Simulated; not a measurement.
# KAlGeH, r2SCAN: a self-consistent calculation at fixed positions

Program: an electronic-structure code (development build), plane waves with its own PAW datasets. The cell is a known structure type with other elements put in, then strained and with its atoms displaced. It was generated, and needn't be a real material.

## Input

Lengths are in Å, energies in eV and positions fractional. Keys for the starting density, mixing and convergence are left out.

```yaml
crystal:
  lattice:
    - [2.218168, 3.807153, -0.014445]
    - [-2.194709, 3.793609, 0.020324]
    - [-0.041741, 0.004075, 5.239867]
  atoms:
    - { symbol: K, position: [0.97106, 0.995105, 0.989055] }
    - { symbol: Al, position: [0.651041, 0.661156, 0.562303] }
    - { symbol: Ge, position: [0.359129, 0.331192, 0.467321] }
    - { symbol: H, position: [0.679677, 0.657294, 0.861531] }
kpoints:
  mp_grid: { grid: [5, 5, 4], shift: [0.0, 0.5, 0.5] }
magnetization:
  spin_polarized: false
scf:
  occupations: { method: gaussian, width: 0.2025 }
  lower_state_search: "off"
hamiltonian:
  pseudopotentials: { kind: paw }
  xc: r2scan
basis:
  ecutwfc: 500
```

## Result

- Free energy: -6401.8467 eV per cell, -1600.4617 eV per atom (its zero depends on the PAW datasets)
- Energy extrapolated to zero smearing: -6401.8115 eV per cell
- Valence electrons: 27
- k-points at the start of the run: 50
- Spin: not polarised

Electrons near each atom are the smooth valence density's integral over a sphere (radii in Å: K 1.40, Al 1.40, Ge 1.40, H 0.66). The spheres may overlap, only waves up to 11 Å⁻¹ are summed, and the values aren't ionic charges.

| Atom | Electrons |
|---|---|
| K 1 | 7.86 |
| Al 2 | 2.22 |
| Ge 3 | 12.92 |
| H 4 | 0.71 |

Long-wave Fourier components of the smooth valence density, as its integral over the cell times exp(-iG·r), in electrons:

| h k l | d, Å | Re | Im |
|---|---|---|---|
| 0 0 1 | 5.239 | -5.89 | -0.63 |
| 1 0 0 | 3.826 | -1.97 | -5.77 |
| 0 1 0 | 3.806 | -0.34 | -7.78 |
| 1 1 0 | 3.800 | 1.03 | 9.78 |
| 1 0 -1 | 3.109 | 13.7 | 7.28 |
| 0 1 1 | 3.101 | 7.42 | 9.46 |
| 1 1 1 | 3.079 | 10.9 | -7.17 |
| 1 1 -1 | 3.074 | 5.97 | -8.53 |
| 1 0 1 | 3.071 | 8.88 | 9.62 |
| 0 1 -1 | 3.058 | 12.2 | 7.67 |
| 0 0 2 | 2.620 | 12.6 | 4.76 |
| 1 -1 0 | 2.206 | 11.7 | -0.92 |
| 2 1 0 | 2.203 | 11.1 | -1.10 |
| 1 2 0 | 2.191 | 11.4 | -0.19 |

This state isn't known to be the ground state.
